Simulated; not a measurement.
# ScCo2, LDA: a self-consistent calculation at fixed positions

Program: an electronic-structure code (development build), plane waves with its own PAW datasets. The cell is a known structure type with other elements put in, at an estimated volume. It was generated, and needn't be a real material.

## Input

Lengths are in Å, energies in eV and positions fractional. Keys for the starting density, mixing and convergence are left out.

```yaml
crystal:
  lattice:
    - [0.0, 3.71728795, 0.0]
    - [3.71728795, 0.0, 0.0]
    - [1.85864348, 1.85864348, -4.51814792]
  atoms:
    - { symbol: Sc, position: [0.0, 0.0, 0.0] }
    - { symbol: Co, position: [0.75, 0.25, 0.5] }
    - { symbol: Co, position: [0.25, 0.75, 0.5] }
kpoints:
  mp_grid: { grid: [5, 5, 4], shift: [0.0, 0.0, 0.0] }
magnetization:
  spin_polarized: false
scf:
  occupations: { method: fermi_dirac }
  lower_state_search: "off"
hamiltonian:
  pseudopotentials: { kind: paw }
  xc: lda
basis:
  ecutwfc: 420
```

## Result

- Free energy: -12211.9099 eV per cell, -4070.6366 eV per atom (its zero depends on the PAW datasets)
- Energy extrapolated to zero smearing: -12211.7753 eV per cell
- Valence electrons: 45
- k-points at the start of the run: 33
- Spin: not polarised

Electrons near each atom are the smooth valence density's integral over a sphere (radii in Å: Sc 1.40, Co 1.39). The spheres may overlap, only waves up to 11 Å⁻¹ are summed, and the values aren't ionic charges.

| Atom | Electrons |
|---|---|
| Sc 1 | 9.28 |
| Co 2 | 16.31 |
| Co 3 | 16.31 |

Long-wave Fourier components of the smooth valence density, as its integral over the cell times exp(-iG·r), in electrons:

| h k l | d, Å | Re | Im |
|---|---|---|---|
| 0 0 1 | 4.518 | -21.3 | 0.00 |
| 0 1 0 | 3.438 | 6.93 | 0.00 |
| 0 1 1 | 3.438 | 6.93 | 0.00 |
| 1 0 0 | 3.438 | 6.93 | 0.00 |
| 1 0 1 | 3.438 | 6.93 | 0.00 |
| 1 -1 0 | 2.628 | -17.6 | 0.00 |
| 1 1 1 | 2.628 | -17.6 | 0.00 |
| 0 1 -1 | 2.340 | 4.88 | 0.00 |
| 1 0 -1 | 2.340 | 4.88 | 0.00 |
| 0 1 2 | 2.340 | 4.88 | 0.00 |
| 1 0 2 | 2.340 | 4.88 | 0.00 |
| 1 1 0 | 2.272 | 25.9 | 0.00 |
| 1 1 2 | 2.272 | 25.9 | 0.00 |
| 1 -1 1 | 2.272 | 25.9 | 0.00 |

This state isn't known to be the ground state.
